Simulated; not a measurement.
# F6FeSn, r2SCAN +U: a self-consistent calculation at fixed positions

Program: an electronic-structure code (development build), plane waves with its own PAW datasets. The cell matches entry 1537432 of the Crystallography Open Database, at 1.047 times its volume per atom.

## Input

Lengths are in Å, energies in eV and positions fractional. Keys for the starting density, mixing and convergence are left out.

```yaml
crystal:
  lattice:
    - [2.67549627, 1.54470056, 4.75971294]
    - [-2.67549627, 1.54470056, 4.75971294]
    - [0.0, -3.08940113, 4.75971294]
  atoms:
    - { symbol: F, position: [0.421, 0.809, 0.019] }
    - { symbol: F, position: [0.019, 0.421, 0.809] }
    - { symbol: F, position: [0.809, 0.019, 0.421] }
    - { symbol: F, position: [0.579, 0.191, 0.981] }
    - { symbol: F, position: [0.981, 0.579, 0.191] }
    - { symbol: F, position: [0.191, 0.981, 0.579] }
    - { symbol: Fe, position: [0.5, 0.5, 0.5] }
    - { symbol: Sn, position: [0.0, 0.0, 0.0] }
kpoints:
  mp_grid: { grid: [4, 4, 4], shift: [0.0, 0.0, 0.0] }
magnetization:
  spin_polarized: true
scf:
  occupations: { method: fermi_dirac, width: 0.0481 }
hamiltonian:
  pseudopotentials: { kind: paw }
  xc: r2scan
  hubbard:
    projectors: all-electron-ortho-atomic
    sites: [{ species: Fe, l: d, u_eff: 1.33 }]
basis:
  ecutwfc: 500
```

## Result

- Free energy: -15383.8606 eV per cell, -1922.9826 eV per atom (its zero depends on the PAW datasets)
- Energy extrapolated to zero smearing: -15383.8606 eV per cell
- Valence electrons: 72
- k-points at the start of the run: 36 (the crystal's symmetry wasn't imposed)
- Spin: collinear
- Total spin moment of the cell: about 4.0 μB

Electrons near each atom are the smooth valence density's integral over a sphere (radii in Å: F 0.96, Fe 1.40, Sn 1.40). The spheres may overlap, only waves up to 11 Å⁻¹ are summed, and the values aren't ionic charges. The spin moments are the program's own, from other spheres that don't overlap.

| Atom | Electrons | Spin moment, μB |
|---|---|---|
| F 1 | 6.70 | 0.01 |
| F 2 | 6.70 | 0.01 |
| F 3 | 6.70 | 0.01 |
| F 4 | 6.70 | 0.01 |
| F 5 | 6.70 | 0.01 |
| F 6 | 6.70 | 0.01 |
| Fe 7 | 14.32 | 3.73 |
| Sn 8 | 12.42 | 0.00 |

Eigenvalues of the Hubbard occupation matrices (spin up; spin down):

- Fe 7 3d: 1.00 1.00 1.00 1.00 1.00; 0.01 0.01 0.04 0.05 1.00

Long-wave Fourier components of the smooth valence density, as its integral over the cell times exp(-iG·r), in electrons:

| h k l | d, Å | Re | Im |
|---|---|---|---|
| 1 1 1 | 4.760 | -2.52 | 0.00 |
| 0 0 1 | 4.408 | 3.14 | 0.00 |
| 0 1 0 | 4.408 | 3.19 | 0.00 |
| 1 0 0 | 4.408 | 3.18 | 0.00 |
| 1 1 0 | 3.887 | 17.8 | 0.00 |
| 1 0 1 | 3.887 | 17.8 | 0.00 |
| 0 1 1 | 3.887 | 17.8 | 0.00 |
| 1 1 2 | 2.828 | 22.0 | 0.00 |
| 2 1 1 | 2.828 | 22.0 | 0.00 |
| 1 2 1 | 2.828 | 22.0 | 0.00 |
| 0 1 -1 | 2.675 | 4.25 | 0.00 |
| 1 0 -1 | 2.675 | 4.25 | 0.00 |
| 1 -1 0 | 2.675 | 4.15 | 0.00 |
| 2 2 1 | 2.431 | -7.90 | 0.00 |

This state isn't known to be the ground state.
